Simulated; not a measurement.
# NiTe2, PBE0: a self-consistent calculation at fixed positions

Program: an electronic-structure code (development build), plane waves with its own PAW datasets. The cell is a known structure type with other elements put in, then strained and with its atoms displaced. It was generated, and needn't be a real material.

## Input

Lengths are in Å, energies in eV and positions fractional. Keys for the starting density, mixing and convergence are left out.

```yaml
crystal:
  lattice:
    - [3.684979, -0.008291, -0.000637]
    - [-1.84967, 3.209366, -0.00629]
    - [-1.84593, 1.060023, 6.067736]
  atoms:
    - { symbol: Ni, position: [0.986691, 0.998577, 0.988978], spin: 2.0 }
    - { symbol: Te, position: [0.236154, 0.754166, 0.748214] }
    - { symbol: Te, position: [0.750557, 0.250118, 0.229577] }
kpoints:
  mp_grid: { grid: [6, 6, 3], shift: [0, 0, 0] }
magnetization:
  spin_polarized: true
scf:
  occupations: { method: gaussian, width: 0.0574 }
hamiltonian:
  pseudopotentials: { kind: paw }
  xc: pbe0
basis:
  ecutwfc: 420
```

## Result

- Free energy: -19805.4083 eV per cell, -6601.8028 eV per atom (its zero depends on the PAW datasets)
- Energy extrapolated to zero smearing: -19805.4083 eV per cell
- Valence electrons: 50
- k-points at the start of the run: 56
- Spin: collinear
- Total spin moment of the cell: about 0.4 μB

Electrons near each atom are the smooth valence density's integral over a sphere (radii in Å: Ni 1.38, Te 1.40). The spheres may overlap, only waves up to 11 Å⁻¹ are summed, and the values aren't ionic charges. The spin moments are the program's own, from other spheres that don't overlap.

| Atom | Electrons | Spin moment, μB |
|---|---|---|
| Ni 1 | 17.86 | 0.70 |
| Te 2 | 14.05 | -0.09 |
| Te 3 | 14.05 | -0.09 |

Long-wave Fourier components of the smooth valence density, as the integral over the cell of the density times exp(-iG·r), in electrons:

| h k l | d, Å | Re | Im |
|---|---|---|---|
| 0 0 1 | 6.070 | 18.2 | 1.26 |
| 0 1 0 | 3.159 | 14.2 | 0.12 |
| 1 -1 -1 | 3.152 | 11.7 | 0.11 |
| 1 0 0 | 3.139 | 14.8 | 1.20 |
| 0 0 2 | 3.035 | -4.96 | -0.71 |
| 1 -1 0 | 3.021 | -5.13 | -0.02 |
| 0 1 1 | 3.019 | -5.14 | 0.01 |
| 1 0 -1 | 3.011 | -5.05 | 0.72 |
| 0 1 -1 | 2.626 | 29.0 | -2.13 |
| 1 -1 -2 | 2.616 | 28.7 | -2.16 |
| 1 0 1 | 2.609 | 28.7 | 3.75 |
| 1 -1 1 | 2.406 | 11.9 | 1.72 |
| 1 0 -2 | 2.402 | 9.55 | -0.41 |
| 0 1 2 | 2.401 | 9.92 | 1.52 |

This state isn't known to be the ground state.
